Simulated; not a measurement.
# Ag2O2Ni, r2SCAN: a self-consistent calculation at fixed positions

Program: an electronic-structure code (development build), plane waves with its own PAW datasets. The cell is disordered. It was generated, and needn't be a real material.

## Input

Lengths are in Å, energies in eV and positions fractional. Keys for the starting density, mixing and convergence are left out.

```yaml
crystal:
  lattice:
    - [3.477624, 0.377938, -0.630101]
    - [-0.423528, 4.204079, 0.312865]
    - [-0.33815, -0.14249, 4.321347]
  atoms:
    - { symbol: Ag, position: [0.020454, 0.290271, 0.840844] }
    - { symbol: Ag, position: [0.522676, 0.78898, 0.937103] }
    - { symbol: O, position: [0.693539, 0.82493, 0.480792] }
    - { symbol: O, position: [0.855606, 0.1327, 0.282262] }
    - { symbol: Ni, position: [0.153454, 0.606175, 0.355825] }
kpoints:
  mp_grid: { grid: [5, 4, 4], shift: [0.5, 0.0, 0.5] }
magnetization:
  spin_polarized: false
scf:
  occupations: { method: fermi_dirac }
  lower_state_search: "off"
hamiltonian:
  pseudopotentials: { kind: paw }
  xc: r2scan
basis:
  ecutwfc: 500
```

## Result

- Free energy: -22182.9513 eV per cell, -4436.5903 eV per atom (its zero depends on the PAW datasets)
- Energy extrapolated to zero smearing: -22182.8890 eV per cell
- Valence electrons: 68
- k-points at the start of the run: 40
- Spin: not polarised

Electrons near each atom are the smooth valence density's integral over a sphere (radii in Å: Ag 1.40, O 0.95, Ni 1.38). The spheres may overlap, only waves up to 11 Å⁻¹ are summed, and the values aren't ionic charges.

| Atom | Electrons |
|---|---|
| Ag 1 | 18.14 |
| Ag 2 | 18.28 |
| O 3 | 5.56 |
| O 4 | 5.52 |
| Ni 5 | 17.56 |

Long-wave Fourier components of the smooth valence density, as the integral over the cell of the density times exp(-iG·r), in electrons:

| h k l | d, Å | Re | Im |
|---|---|---|---|
| 0 1 0 | 4.232 | -6.54 | 10.3 |
| 0 0 1 | 4.187 | 6.66 | 0.90 |
| 1 0 0 | 3.436 | 9.50 | -3.61 |
| 1 0 -1 | 3.070 | -4.42 | 5.74 |
| 0 1 1 | 3.052 | 14.6 | 0.10 |
| 0 1 -1 | 2.906 | -4.18 | -7.36 |
| 1 1 0 | 2.677 | -7.87 | -7.84 |
| 1 -1 0 | 2.658 | -12.8 | 33.3 |
| 1 -1 -1 | 2.520 | 9.64 | 2.07 |
| 1 1 -1 | 2.451 | -25.3 | -13.6 |
| 1 0 1 | 2.374 | -11.3 | 0.08 |
| 0 2 0 | 2.116 | -15.5 | -2.76 |
| 1 1 1 | 2.100 | 16.2 | -26.6 |
| 0 0 2 | 2.093 | 0.16 | 27.0 |

This state isn't known to be the ground state. Spin polarisation was switched off, and a magnetic state may lie much lower.
